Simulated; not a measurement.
# Si2ThMn2, r2SCAN: a self-consistent calculation at fixed positions

Program: an electronic-structure code (development build), plane waves with its own PAW datasets. The cell is disordered. It was generated, and needn't be a real material.

## Input

Lengths are in Å, energies in eV and positions fractional. Keys for the starting density, mixing and convergence are left out.

```yaml
crystal:
  lattice:
    - [4.238585, -0.252314, 0.732364]
    - [0.176821, 4.555988, -0.325674]
    - [0.485343, -0.383086, 4.739457]
  atoms:
    - { symbol: Si, position: [0.197437, 0.962827, 0.790383] }
    - { symbol: Si, position: [0.80507, 0.575229, 0.679797] }
    - { symbol: Th, position: [0.802988, 0.022385, 0.363015] }
    - { symbol: Mn, position: [0.096479, 0.471646, 0.998296] }
    - { symbol: Mn, position: [0.365961, 0.515203, 0.408575] }
kpoints:
  mp_grid: { grid: [4, 4, 4], shift: [0.0, 0.0, 0.5] }
magnetization:
  spin_polarized: false
scf:
  occupations: { method: fermi_dirac }
  lower_state_search: "off"
hamiltonian:
  pseudopotentials: { kind: paw }
  xc: r2scan
basis:
  ecutwfc: 500
```

## Result

- Free energy: -22327.8546 eV per cell, -4465.5709 eV per atom (its zero depends on the PAW datasets)
- Energy extrapolated to zero smearing: -22327.7451 eV per cell
- Valence electrons: 50
- k-points at the start of the run: 32
- Spin: not polarised

Electrons near each atom are the smooth valence density's integral over a sphere (radii in Å: Si 1.40, Th 1.40, Mn 1.40). The spheres may overlap, only waves up to 11 Å⁻¹ are summed, and the values aren't ionic charges.

| Atom | Electrons |
|---|---|
| Si 1 | 3.59 |
| Si 2 | 3.69 |
| Th 3 | 8.78 |
| Mn 4 | 14.70 |
| Mn 5 | 14.64 |

Long-wave Fourier components of the smooth valence density, as its integral over the cell times exp(-iG·r), in electrons:

| h k l | d, Å | Re | Im |
|---|---|---|---|
| 0 0 1 | 4.551 | -3.03 | -7.76 |
| 0 1 0 | 4.521 | -17.8 | -0.41 |
| 1 0 0 | 4.145 | 5.49 | -10.1 |
| 1 0 1 | 3.587 | 14.0 | 0.28 |
| 0 1 -1 | 3.465 | -3.04 | -5.23 |
| 1 1 0 | 3.068 | -0.23 | 13.3 |
| 1 -1 0 | 3.043 | -0.27 | 17.5 |
| 0 1 1 | 3.000 | -3.74 | 0.27 |
| 1 -1 1 | 2.967 | -3.78 | -5.69 |
| 1 0 -1 | 2.719 | 14.5 | -5.15 |
| 1 1 1 | 2.675 | -8.75 | -8.24 |
| 1 1 -1 | 2.429 | -19.3 | 1.88 |
| 0 0 2 | 2.275 | 11.5 | 9.55 |
| 1 0 2 | 2.272 | 8.73 | -11.9 |

This state isn't known to be the ground state.
